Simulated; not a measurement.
# Cr2Br6Rb2, PBE: a self-consistent calculation at fixed positions

Program: an electronic-structure code (development build), plane waves with its own PAW datasets. The cell is a known structure type with other elements put in, at an estimated volume. It was generated, and needn't be a real material.

## Input

Lengths are in Å, energies in eV and positions fractional. Keys for the starting density, mixing and convergence are left out.

```yaml
crystal:
  lattice:
    - [5.4493846, 0.0, 0.0]
    - [0.0, 5.4493846, 0.0]
    - [0.0, 0.0, 10.8987692]
  atoms:
    - { symbol: Cr, position: [0.0, 0.0, 0.0], spin: 3.0 }
    - { symbol: Cr, position: [0.0, 0.0, 0.5], spin: 3.0 }
    - { symbol: Br, position: [0.5, 0.0, 0.0] }
    - { symbol: Br, position: [0.5, 0.0, 0.5] }
    - { symbol: Br, position: [0.0, 0.5, 0.0] }
    - { symbol: Br, position: [0.0, 0.5, 0.5] }
    - { symbol: Br, position: [0.0, 0.0, 0.25] }
    - { symbol: Br, position: [0.0, 0.0, 0.75] }
    - { symbol: Rb, position: [0.5, 0.5, 0.25] }
    - { symbol: Rb, position: [0.5, 0.5, 0.75] }
kpoints:
  mp_grid: { grid: [4, 4, 2], shift: [0.5, 0.5, 0.0] }
magnetization:
  spin_polarized: true
scf:
  occupations: { method: fermi_dirac }
hamiltonian:
  pseudopotentials: { kind: paw }
  xc: pbe
basis:
  ecutwfc: 420
```

## Result

- Free energy: -30000.1691 eV per cell, -3000.0169 eV per atom (its zero depends on the PAW datasets)
- Energy extrapolated to zero smearing: -30000.1346 eV per cell
- Valence electrons: 88
- k-points at the start of the run: 6
- Spin: collinear
- Total spin moment of the cell: about 8.0 μB

Electrons near each atom are the smooth valence density's integral over a sphere (radii in Å: Cr 1.40, Br 1.40, Rb 1.40). The spheres may overlap, only waves up to 11 Å⁻¹ are summed, and the values aren't ionic charges. The spin moments are the program's own, from other spheres that don't overlap.

| Atom | Electrons | Spin moment, μB |
|---|---|---|
| Cr 1 | 12.78 | 3.67 |
| Cr 2 | 12.78 | 3.67 |
| Br 3 | 6.09 | -0.02 |
| Br 4 | 6.09 | -0.02 |
| Br 5 | 6.09 | -0.02 |
| Br 6 | 6.09 | -0.02 |
| Br 7 | 6.08 | -0.02 |
| Br 8 | 6.08 | -0.02 |
| Rb 9 | 7.42 | 0.00 |
| Rb 10 | 7.42 | 0.00 |

Long-wave Fourier components of the smooth valence density, as its integral over the cell times exp(-iG·r), in electrons:

| h k l | d, Å | Re | Im |
|---|---|---|---|
| 0 0 2 | 5.449 | 21.3 | 0.00 |
| 0 1 0 | 5.449 | 21.3 | 0.00 |
| 1 0 0 | 5.449 | 21.3 | 0.00 |
| 0 1 2 | 3.853 | 23.7 | 0.00 |
| 0 1 -2 | 3.853 | 23.7 | 0.00 |
| 1 0 2 | 3.853 | 23.7 | 0.00 |
| 1 0 -2 | 3.853 | 23.7 | 0.00 |
| 1 1 0 | 3.853 | 23.6 | 0.00 |
| 1 -1 0 | 3.853 | 23.6 | 0.00 |
| 1 1 2 | 3.146 | -8.33 | 0.00 |
| 1 1 -2 | 3.146 | -8.33 | 0.00 |
| 1 -1 2 | 3.146 | -8.33 | 0.00 |
| 1 -1 -2 | 3.146 | -8.33 | 0.00 |
| 0 0 4 | 2.725 | 38.8 | 0.00 |

This state isn't known to be the ground state.
